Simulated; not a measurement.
# Cu2La2Se2O2, r2SCAN: a self-consistent calculation at fixed positions

Program: an electronic-structure code (development build), plane waves with its own PAW datasets. The cell is disordered. It was generated, and needn't be a real material.

## Input

Lengths are in Å, energies in eV and positions fractional. Keys for the starting density, mixing and convergence are left out.

```yaml
crystal:
  lattice:
    - [5.186435, 0.799221, -0.341292]
    - [0.296629, 5.27116, 0.337299]
    - [-0.055731, 0.309529, 6.095109]
  atoms:
    - { symbol: Cu, position: [0.901695, 0.592485, 0.003275] }
    - { symbol: Cu, position: [0.804748, 0.943142, 0.639187] }
    - { symbol: La, position: [0.602591, 0.512592, 0.419299] }
    - { symbol: La, position: [0.331084, 0.909229, 0.912006] }
    - { symbol: Se, position: [0.149639, 0.996662, 0.365446] }
    - { symbol: Se, position: [0.134682, 0.453857, 0.668602] }
    - { symbol: O, position: [0.128498, 0.410554, 0.322357] }
    - { symbol: O, position: [0.643914, 0.252695, 0.84724] }
kpoints:
  mp_grid: { grid: [4, 4, 3], shift: [0.5, 0.0, 0.0] }
magnetization:
  spin_polarized: false
scf:
  occupations: { method: fermi_dirac }
  lower_state_search: "off"
hamiltonian:
  pseudopotentials: { kind: paw }
  xc: r2scan
basis:
  ecutwfc: 500
```

## Result

- Free energy: -37885.9458 eV per cell, -4735.7432 eV per atom (its zero depends on the PAW datasets)
- Energy extrapolated to zero smearing: -37885.8621 eV per cell
- Valence electrons: 104
- k-points at the start of the run: 24
- Spin: not polarised

Electrons near each atom are the smooth valence density's integral over a sphere (radii in Å: Cu 1.40, La 1.40, Se 1.40, O 0.95). The spheres may overlap, only waves up to 11 Å⁻¹ are summed, and the values aren't ionic charges.

| Atom | Electrons |
|---|---|
| Cu 1 | 18.36 |
| Cu 2 | 18.41 |
| La 3 | 8.16 |
| La 4 | 8.15 |
| Se 5 | 15.04 |
| Se 6 | 15.15 |
| O 7 | 5.55 |
| O 8 | 5.46 |

Long-wave Fourier components of the smooth valence density, as its integral over the cell times exp(-iG·r), in electrons:

| h k l | d, Å | Re | Im |
|---|---|---|---|
| 0 0 1 | 6.038 | -9.57 | 15.0 |
| 0 1 0 | 5.137 | -3.55 | 7.92 |
| 1 0 0 | 5.128 | 28.0 | 3.09 |
| 0 1 1 | 4.191 | -14.7 | 8.55 |
| 1 0 -1 | 4.098 | 12.1 | 7.02 |
| 1 1 0 | 4.088 | -15.6 | 6.80 |
| 1 0 1 | 3.743 | -14.1 | 8.31 |
| 0 1 -1 | 3.683 | -14.4 | 6.12 |
| 1 1 1 | 3.434 | -38.4 | -15.6 |
| 1 1 -1 | 3.338 | 10.7 | 0.90 |
| 1 -1 0 | 3.296 | 1.25 | -4.63 |
| 1 -1 -1 | 3.084 | -2.91 | -16.0 |
| 0 0 2 | 3.019 | 4.64 | 1.23 |
| 0 1 2 | 2.765 | -2.13 | 15.1 |

This state isn't known to be the ground state.
